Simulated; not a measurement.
# Re4O8, r2SCAN: a self-consistent calculation at fixed positions

Program: an electronic-structure code (development build), plane waves with its own PAW datasets. The cell is a known structure type with other elements put in, at an estimated volume. It was generated, and needn't be a real material.

## Input

Lengths are in Å, energies in eV and positions fractional. Keys for the starting density, mixing and convergence are left out.

```yaml
crystal:
  lattice:
    - [4.27834921, 0.0, 0.0]
    - [0.0, 5.14664602, 0.0]
    - [0.0, 0.0, 4.7540092]
  atoms:
    - { symbol: Re, position: [0.0, 0.178, 0.25] }
    - { symbol: Re, position: [0.5, 0.322, 0.75] }
    - { symbol: Re, position: [0.0, 0.822, 0.75] }
    - { symbol: Re, position: [0.5, 0.678, 0.25] }
    - { symbol: O, position: [0.276, 0.41, 0.425] }
    - { symbol: O, position: [0.224, 0.09, 0.925] }
    - { symbol: O, position: [0.776, 0.09, 0.575] }
    - { symbol: O, position: [0.724, 0.41, 0.075] }
    - { symbol: O, position: [0.724, 0.59, 0.575] }
    - { symbol: O, position: [0.776, 0.91, 0.075] }
    - { symbol: O, position: [0.224, 0.91, 0.425] }
    - { symbol: O, position: [0.276, 0.59, 0.925] }
kpoints:
  mp_grid: { grid: [4, 4, 4], shift: [0.5, 0.0, 0.0] }
magnetization:
  spin_polarized: false
scf:
  occupations: { method: gaussian, width: 0.0365 }
  lower_state_search: "off"
hamiltonian:
  pseudopotentials: { kind: paw }
  xc: r2scan
basis:
  ecutwfc: 500
```

## Result

- Free energy: -48059.8728 eV per cell, -4004.9894 eV per atom (its zero depends on the PAW datasets)
- Energy extrapolated to zero smearing: -48059.8704 eV per cell
- Valence electrons: 108
- k-points at the start of the run: 18
- Spin: not polarised

Electrons near each atom are the smooth valence density's integral over a sphere (radii in Å: Re 1.40, O 0.95). The spheres may overlap, only waves up to 11 Å⁻¹ are summed, and the values aren't ionic charges.

| Atom | Electrons |
|---|---|
| Re 1 | 15.51 |
| Re 2 | 15.51 |
| Re 3 | 15.51 |
| Re 4 | 15.51 |
| O 5 | 6.10 |
| O 6 | 6.10 |
| O 7 | 6.10 |
| O 8 | 6.10 |
| O 9 | 6.10 |
| O 10 | 6.10 |
| O 11 | 6.10 |
| O 12 | 6.10 |

Long-wave Fourier components of the smooth valence density, as its integral over the cell times exp(-iG·r), in electrons:

| h k l | d, Å | Re | Im |
|---|---|---|---|
| 1 1 0 | 3.290 | 20.8 | 0.00 |
| 1 -1 0 | 3.290 | 20.8 | 0.00 |
| 1 1 1 | 2.705 | -25.0 | 0.00 |
| 1 1 -1 | 2.705 | 25.0 | 0.00 |
| 1 -1 1 | 2.705 | 25.0 | 0.00 |
| 1 -1 -1 | 2.705 | -25.0 | 0.00 |
| 0 2 0 | 2.573 | -3.41 | 0.00 |
| 0 0 2 | 2.377 | -7.30 | 0.00 |
| 0 2 1 | 2.263 | -6.48 | 0.00 |
| 0 2 -1 | 2.263 | 6.48 | 0.00 |
| 2 0 0 | 2.139 | -4.20 | 0.00 |
| 1 0 2 | 2.078 | 20.6 | 0.00 |
| 1 0 -2 | 2.078 | -20.6 | 0.00 |
| 1 2 1 | 2.000 | -19.5 | 0.00 |

This state isn't known to be the ground state.
